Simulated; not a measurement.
# As4FW, PBE: a self-consistent calculation at fixed positions

Program: an electronic-structure code (development build), plane waves with its own PAW datasets. The cell is a crystal's, with a point defect. It was generated, and needn't be a real material.

## Input

Lengths are in Å, energies in eV and positions fractional. Keys for the starting density, mixing and convergence are left out.

```yaml
crystal:
  lattice:
    - [3.227596, -0.040329, 0.019038]
    - [1.684901, -5.837694, 0.093672]
    - [-0.029915, 0.075002, -5.083016]
  atoms:
    - { symbol: As, position: [0.459969, 0.125937, 0.89361] }
    - { symbol: As, position: [0.613247, 0.842679, 0.398308] }
    - { symbol: As, position: [0.294969, 0.427056, 0.208042] }
    - { symbol: As, position: [0.711391, 0.606655, 0.69975] }
    - { symbol: F, position: [0.037232, 0.821718, 0.983809] }
    - { symbol: W, position: [0.936335, 0.210539, 0.472064] }
kpoints:
  mp_grid: { grid: [6, 3, 4], shift: [0.0, 0.5, 0.0] }
magnetization:
  spin_polarized: false
scf:
  occupations: { method: fermi_dirac }
  lower_state_search: "off"
hamiltonian:
  pseudopotentials: { kind: paw }
  xc: pbe
basis:
  ecutwfc: 420
```

## Result

- Free energy: -30612.8844 eV per cell, -5102.1474 eV per atom (its zero depends on the PAW datasets)
- Energy extrapolated to zero smearing: -30612.8244 eV per cell
- Valence electrons: 81
- k-points at the start of the run: 38
- Spin: not polarised

Electrons near each atom are the smooth valence density's integral over a sphere (radii in Å: As 1.40, F 0.96, W 1.40). The spheres may overlap, only waves up to 11 Å⁻¹ are summed, and the values aren't ionic charges.

| Atom | Electrons |
|---|---|
| As 1 | 14.05 |
| As 2 | 14.41 |
| As 3 | 14.40 |
| As 4 | 14.31 |
| F 5 | 6.66 |
| W 6 | 12.57 |

Long-wave Fourier components of the smooth valence density, as its integral over the cell times exp(-iG·r), in electrons:

| h k l | d, Å | Re | Im |
|---|---|---|---|
| 0 1 0 | 5.814 | -0.01 | -1.36 |
| 0 0 1 | 5.081 | -5.31 | -1.19 |
| 0 1 -1 | 3.882 | 4.73 | -5.98 |
| 0 1 1 | 3.772 | -1.26 | -0.91 |
| 1 1 0 | 3.129 | -16.6 | 1.35 |
| 1 0 0 | 3.090 | -10.6 | 5.85 |
| 0 2 0 | 2.907 | -5.38 | -1.51 |
| 1 1 -1 | 2.687 | -9.91 | 21.7 |
| 1 0 -1 | 2.644 | 9.31 | -13.8 |
| 1 1 1 | 2.642 | 12.3 | 17.5 |
| 1 0 1 | 2.636 | -13.5 | -16.7 |
| 0 2 -1 | 2.555 | -19.1 | -1.78 |
| 0 0 2 | 2.541 | 0.17 | 10.4 |
| 1 2 0 | 2.510 | 2.67 | -2.95 |

This state isn't known to be the ground state.
